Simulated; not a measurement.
# V2Rb2Br6, r2SCAN: a self-consistent calculation at fixed positions

Program: an electronic-structure code (development build), plane waves with its own PAW datasets. The cell is strained, with displaced atoms. It was generated, and needn't be a real material.

## Input

Lengths are in Å, energies in eV and positions fractional. Keys for the starting density, mixing and convergence are left out.

```yaml
crystal:
  lattice:
    - [7.484126, -0.097655, 0.079634]
    - [-3.826634, 6.461441, -0.054004]
    - [0.067508, -0.013887, 6.336163]
  atoms:
    - { symbol: V, position: [0.003802, 0.998407, 0.993922] }
    - { symbol: V, position: [0.99502, 0.993037, 0.518261] }
    - { symbol: Rb, position: [0.333093, 0.666035, 0.76737] }
    - { symbol: Rb, position: [0.678817, 0.339167, 0.255079] }
    - { symbol: Br, position: [0.164259, 0.331315, 0.247977] }
    - { symbol: Br, position: [0.854417, 0.1752, 0.756285] }
    - { symbol: Br, position: [0.666848, 0.831578, 0.240374] }
    - { symbol: Br, position: [0.854687, 0.667315, 0.747964] }
    - { symbol: Br, position: [0.165513, 0.838537, 0.250224] }
    - { symbol: Br, position: [0.338472, 0.169286, 0.749143] }
kpoints:
  mp_grid: { grid: [3, 3, 3], shift: [0.5, 0.0, 0.0] }
magnetization:
  spin_polarized: false
scf:
  occupations: { method: fermi_dirac }
  lower_state_search: "off"
hamiltonian:
  pseudopotentials: { kind: paw }
  xc: r2scan
total_charge: -1
basis:
  ecutwfc: 500
```

## Result

- Free energy: -29152.5888 eV per cell, -2915.2589 eV per atom (its zero depends on the PAW datasets)
- Energy extrapolated to zero smearing: -29152.3528 eV per cell
- Valence electrons: 87
- k-points at the start of the run: 14
- Spin: not polarised

Electrons near each atom are the smooth valence density's integral over a sphere (radii in Å: V 1.40, Rb 1.40, Br 1.40). The spheres may overlap, only waves up to 11 Å⁻¹ are summed, and the values aren't ionic charges.

| Atom | Electrons |
|---|---|
| V 1 | 12.01 |
| V 2 | 11.99 |
| Rb 3 | 7.45 |
| Rb 4 | 7.45 |
| Br 5 | 6.17 |
| Br 6 | 6.21 |
| Br 7 | 6.17 |
| Br 8 | 6.21 |
| Br 9 | 6.18 |
| Br 10 | 6.19 |

Long-wave Fourier components of the smooth valence density, as its integral over the cell times exp(-iG·r), in electrons:

| h k l | d, Å | Re | Im |
|---|---|---|---|
| 1 -1 0 | 6.536 | 21.5 | -0.69 |
| 0 1 0 | 6.411 | 21.3 | 0.45 |
| 1 0 0 | 6.389 | 23.5 | -0.38 |
| 0 0 1 | 6.335 | 1.17 | 1.75 |
| 1 -1 1 | 4.597 | -2.00 | 2.47 |
| 1 0 1 | 4.535 | 2.74 | 1.08 |
| 0 1 -1 | 4.515 | 1.99 | -1.02 |
| 1 -1 -1 | 4.503 | 1.80 | -0.29 |
| 0 1 1 | 4.497 | -1.88 | 1.79 |
| 1 0 -1 | 4.463 | -3.15 | -3.05 |
| 1 -2 0 | 3.754 | 21.5 | -0.75 |
| 2 -1 0 | 3.740 | 21.4 | -1.04 |
| 1 1 0 | 3.670 | 21.2 | -0.18 |
| 2 -2 0 | 3.268 | 2.03 | 0.11 |

This state isn't known to be the ground state.
